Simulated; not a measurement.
# O3TiLa, HSE06: a self-consistent calculation at fixed positions

Program: an electronic-structure code (development build), plane waves with its own PAW datasets. The cell is strained, with displaced atoms. It was generated, and needn't be a real material.

## Input

Lengths are in Å, energies in eV and positions fractional. Keys for the starting density, mixing and convergence are left out.

```yaml
crystal:
  lattice:
    - [3.957605, -0.012702, 0.016018]
    - [-0.012702, 3.892112, -0.010952]
    - [0.016018, -0.010952, 3.927829]
  atoms:
    - { symbol: O, position: [0.505091, 0.501195, 0.99499], spin: 0.0 }
    - { symbol: O, position: [0.994358, 0.505825, 0.499728], spin: 0.0 }
    - { symbol: O, position: [0.506214, 0.994748, 0.492702], spin: 0.0 }
    - { symbol: Ti, position: [0.503746, 0.500577, 0.500281], spin: 1.0 }
    - { symbol: La, position: [0.996033, 0.007603, 0.997015], spin: 0.0 }
kpoints:
  mp_grid: { grid: [3, 3, 3], shift: [0, 0, 0] }
magnetization:
  spin_polarized: true
scf:
  occupations: { method: fermi_dirac }
hamiltonian:
  pseudopotentials: { kind: paw }
  xc: hse06
basis:
  ecutwfc: 420
```

## Result

The hybrid ran on the mesh above. Its free energy and density were then corrected to a 5×5×5 mesh, by adding the change that a PBE run showed between the two meshes.

- Free energy: -10463.8334 eV per cell, -2092.7667 eV per atom (its zero depends on the PAW datasets)
- Valence electrons: 41
- k-points at the start of the run: 14
- Spin: collinear
- Total spin moment of the cell: about 0.2 μB

Electrons near each atom are the smooth valence density's integral over a sphere (radii in Å: O 0.95, Ti 1.40, La 1.40). The spheres may overlap, only waves up to 11 Å⁻¹ are summed, and the values aren't ionic charges. The spin moments are the program's own, from other spheres that don't overlap.

| Atom | Electrons | Spin moment, μB |
|---|---|---|
| O 1 | 5.78 | 0.00 |
| O 2 | 5.78 | 0.01 |
| O 3 | 5.80 | 0.00 |
| Ti 4 | 12.15 | 0.11 |
| La 5 | 8.06 | 0.01 |

Long-wave Fourier components of the smooth valence density, as its integral over the cell times exp(-iG·r), in electrons:

| h k l | d, Å | Re | Im |
|---|---|---|---|
| 1 0 0 | 3.957 | -8.04 | 0.91 |
| 0 0 1 | 3.928 | -8.05 | 0.04 |
| 0 1 0 | 3.892 | -8.06 | 0.15 |
| 1 0 1 | 2.799 | 6.00 | -0.15 |
| 1 -1 0 | 2.784 | 5.96 | 0.01 |
| 1 0 -1 | 2.776 | 5.92 | -0.36 |
| 0 1 -1 | 2.772 | 5.93 | -0.18 |
| 1 1 0 | 2.766 | 5.88 | -0.40 |
| 0 1 1 | 2.757 | 5.84 | -0.73 |
| 1 -1 1 | 2.282 | 7.38 | 0.52 |
| 1 1 1 | 2.263 | 7.32 | 0.27 |
| 1 -1 -1 | 2.261 | 7.27 | -0.15 |
| 1 1 -1 | 2.260 | 7.28 | -0.40 |
| 2 0 0 | 1.979 | 15.0 | -0.37 |

This state isn't known to be the ground state. A hybrid can settle in a wrong state on a partly filled d or f shell, so these values are doubtful.
